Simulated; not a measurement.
# C2Pd4, PBEsol: a self-consistent calculation at fixed positions

Program: an electronic-structure code (development build), plane waves with its own PAW datasets. The cell is a known structure type with other elements put in, then strained and with its atoms displaced. It was generated, and needn't be a real material.

## Input

Lengths are in Å, energies in eV and positions fractional. Keys for the starting density, mixing and convergence are left out.

```yaml
crystal:
  lattice:
    - [0.001693, 3.313261, 3.294664]
    - [3.327392, -0.023843, 3.3202]
    - [3.316227, 3.327633, -0.012679]
  atoms:
    - { symbol: C, position: [0.928587, 0.079961, 0.991889] }
    - { symbol: C, position: [0.324569, 0.189349, 0.263297] }
    - { symbol: Pd, position: [0.594921, 0.604108, 0.669791] }
    - { symbol: Pd, position: [0.154909, 0.60306, 0.628232] }
    - { symbol: Pd, position: [0.61245, 0.648966, 0.107446] }
    - { symbol: Pd, position: [0.571464, 0.128366, 0.687019] }
kpoints:
  mp_grid: { grid: [5, 5, 5], shift: [0.0, 0.5, 0.0] }
magnetization:
  spin_polarized: false
scf:
  occupations: { method: fermi_dirac }
  lower_state_search: "off"
hamiltonian:
  pseudopotentials: { kind: paw }
  xc: pbesol
basis:
  ecutwfc: 420
```

## Result

- Free energy: -28102.2799 eV per cell, -4683.7133 eV per atom (its zero depends on the PAW datasets)
- Energy extrapolated to zero smearing: -28102.2081 eV per cell
- Valence electrons: 80
- k-points at the start of the run: 63
- Spin: not polarised

Electrons near each atom are the smooth valence density's integral over a sphere (radii in Å: C 1.06, Pd 1.40). The spheres may overlap, only waves up to 11 Å⁻¹ are summed, and the values aren't ionic charges.

| Atom | Electrons |
|---|---|
| C 1 | 3.13 |
| C 2 | 3.14 |
| Pd 3 | 18.34 |
| Pd 4 | 18.40 |
| Pd 5 | 18.32 |
| Pd 6 | 18.45 |

Long-wave Fourier components of the smooth valence density, as its integral over the cell times exp(-iG·r), in electrons:

| h k l | d, Å | Re | Im |
|---|---|---|---|
| 0 1 0 | 3.860 | -16.9 | 13.8 |
| 0 0 1 | 3.842 | -8.07 | 23.1 |
| 1 1 1 | 3.823 | -17.3 | -15.0 |
| 1 0 0 | 3.820 | -24.8 | 9.76 |
| 1 0 1 | 3.332 | -1.52 | 1.96 |
| 0 1 1 | 3.321 | 4.96 | -2.54 |
| 1 1 0 | 3.314 | -0.19 | 0.11 |
| 0 1 -1 | 2.363 | 2.69 | 4.18 |
| 1 -1 0 | 2.356 | 2.70 | 2.49 |
| 1 2 1 | 2.350 | 2.91 | -1.48 |
| 1 1 2 | 2.349 | 2.31 | -4.46 |
| 1 0 -1 | 2.341 | -0.47 | 12.1 |
| 2 1 1 | 2.336 | 2.67 | 3.50 |
| 1 -1 1 | 2.016 | 10.8 | -8.89 |

This state isn't known to be the ground state.
